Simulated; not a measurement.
# F6CdPd, r2SCAN with spin-orbit coupling: a self-consistent calculation at fixed positions

Program: an electronic-structure code (development build), plane waves with its own PAW datasets. The cell matches entry 1537401 of the Crystallography Open Database, at 1.034 times its volume per atom.

## Input

Lengths are in Å, energies in eV and positions fractional. Keys for the starting density, mixing and convergence are left out.

```yaml
crystal:
  lattice:
    - [5.137004, 0.0, 0.0]
    - [-2.568502, 4.448777, 0.0]
    - [-2.568502, 1.482926, 4.850494]
  atoms:
    - { symbol: F, position: [0.25, 0.083, 0.751] }
    - { symbol: F, position: [0.917, 0.416, 0.751] }
    - { symbol: F, position: [0.584, 0.75, 0.751] }
    - { symbol: F, position: [0.75, 0.917, 0.249] }
    - { symbol: F, position: [0.083, 0.584, 0.249] }
    - { symbol: F, position: [0.416, 0.25, 0.249] }
    - { symbol: Cd, position: [0.5, 0.5, 0.5] }
    - { symbol: Pd, position: [0.0, 0.0, 0.0], spin: 1, spin_axis: [-0.45177, 0.26083, 0.85315] }
kpoints:
  mp_grid: { grid: [4, 4, 4], shift: [0.0, 0.0, 0.5] }
magnetization:
  noncollinear: true
  spin_orbit: true
scf:
  occupations: { method: cold, width: 0.1459 }
hamiltonian:
  pseudopotentials: { kind: paw_fr }
  xc: r2scan
total_charge: 1
basis:
  ecutwfc: 500
```

## Result

- Free energy: -20095.3734 eV per cell, -2511.9217 eV per atom (its zero depends on the PAW datasets)
- Energy extrapolated to zero smearing: -20095.3696 eV per cell
- Valence electrons: 79
- k-points at the start of the run: 32
- Spin: spinor wavefunctions
- Total spin moment of the cell: about (-0.5, 0.3, 0.9) μB

Electrons near each atom are the smooth valence density's integral over a sphere (radii in Å: F 0.96, Cd 1.40, Pd 1.40). The spheres may overlap, only waves up to 11 Å⁻¹ are summed, and the values aren't ionic charges. The spin moments are the program's own, under a smooth weight round each atom that overlaps its neighbours', so an atom can show some of a neighbour's spin and they needn't add up to the total.

| Atom | Electrons | Spin moment (x, y, z), μB |
|---|---|---|
| F 1 | 6.58 | -0.06, 0.04, 0.11 |
| F 2 | 6.58 | -0.06, 0.03, 0.11 |
| F 3 | 6.58 | -0.05, 0.03, 0.11 |
| F 4 | 6.58 | -0.06, 0.04, 0.11 |
| F 5 | 6.58 | -0.06, 0.03, 0.11 |
| F 6 | 6.58 | -0.05, 0.03, 0.11 |
| Cd 7 | 18.77 | -0.07, 0.04, 0.14 |
| Pd 8 | 16.76 | -0.06, 0.04, 0.12 |

Long-wave Fourier components of the smooth valence density, as its integral over the cell times exp(-iG·r), in electrons:

| h k l | d, Å | Re | Im |
|---|---|---|---|
| 0 0 1 | 4.851 | -1.80 | 0.00 |
| 0 1 0 | 4.254 | -2.04 | 0.00 |
| 1 -1 -1 | 4.254 | -2.04 | 0.00 |
| 1 0 0 | 4.254 | -2.04 | 0.00 |
| 0 1 1 | 3.796 | 28.1 | 0.00 |
| 1 0 -1 | 3.796 | 28.1 | 0.00 |
| 1 -1 0 | 3.796 | 28.1 | 0.00 |
| 0 1 -1 | 2.816 | 23.4 | 0.00 |
| 1 0 1 | 2.816 | 23.4 | 0.00 |
| 1 -1 -2 | 2.816 | 23.4 | 0.00 |
| 1 1 0 | 2.568 | 7.18 | 0.00 |
| 1 -2 -1 | 2.568 | 7.18 | 0.00 |
| 2 -1 -1 | 2.568 | 7.18 | 0.00 |
| 0 1 2 | 2.436 | -2.12 | 0.00 |

This state isn't known to be the ground state.
